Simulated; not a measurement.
# O3PbTi, RPBE with spin-orbit coupling: a self-consistent calculation at fixed positions

Program: an electronic-structure code (development build), plane waves with its own PAW datasets. The cell matches entry 1521255 of the Crystallography Open Database, at 1.000 times its volume per atom.

## Input

Lengths are in Å, energies in eV and positions fractional. Keys for the starting density, mixing and convergence are left out.

```yaml
crystal:
  lattice:
    - [3.9039, 0.0, 0.0]
    - [0.0, 3.9039, 0.0]
    - [0.0, 0.0, 4.1348]
  atoms:
    - { symbol: O, position: [0.5, 0.0, 0.613] }
    - { symbol: O, position: [0.0, 0.5, 0.613] }
    - { symbol: O, position: [0.5, 0.5, 0.1339] }
    - { symbol: Pb, position: [0.0, 0.0, 0.0] }
    - { symbol: Ti, position: [0.5, 0.5, 0.5281] }
kpoints:
  mp_grid: { grid: [5, 5, 4], shift: [0.5, 0.5, 0.5] }
magnetization:
  noncollinear: true
  spin_orbit: true
scf:
  occupations: { method: cold, width: 0.1194 }
hamiltonian:
  pseudopotentials: { kind: paw_fr }
  xc: rpbe
basis:
  ecutwfc: 420
```

## Result

- Free energy: -16175.2484 eV per cell, -3235.0497 eV per atom (its zero depends on the PAW datasets)
- Energy extrapolated to zero smearing: -16175.2484 eV per cell
- Valence electrons: 44
- k-points at the start of the run: 12
- Spin: spinor wavefunctions, with every site's spin moment under 0.01 μB

Electrons near each atom are the smooth valence density's integral over a sphere (radii in Å: O 0.95, Pb 1.40, Ti 1.40). The spheres may overlap, only waves up to 11 Å⁻¹ are summed, and the values aren't ionic charges.

| Atom | Electrons |
|---|---|
| O 1 | 5.72 |
| O 2 | 5.72 |
| O 3 | 5.82 |
| Pb 4 | 11.86 |
| Ti 5 | 12.53 |

Long-wave Fourier components of the smooth valence density, as its integral over the cell times exp(-iG·r), in electrons:

| h k l | d, Å | Re | Im |
|---|---|---|---|
| 0 0 1 | 4.135 | -3.52 | 4.42 |
| 0 1 0 | 3.904 | -4.34 | 0.00 |
| 1 0 0 | 3.904 | -4.34 | 0.00 |
| 0 1 1 | 2.839 | 11.0 | 2.02 |
| 0 1 -1 | 2.839 | 11.0 | -2.02 |
| 1 0 1 | 2.839 | 11.0 | 2.02 |
| 1 0 -1 | 2.839 | 11.0 | -2.02 |
| 1 1 0 | 2.760 | 9.28 | 0.00 |
| 1 -1 0 | 2.760 | 9.28 | 0.00 |
| 1 1 1 | 2.296 | 7.67 | -6.48 |
| 1 1 -1 | 2.296 | 7.67 | 6.48 |
| 1 -1 1 | 2.296 | 7.67 | -6.48 |
| 1 -1 -1 | 2.296 | 7.67 | 6.48 |
| 0 0 2 | 2.067 | 9.76 | -11.2 |

This state isn't known to be the ground state.
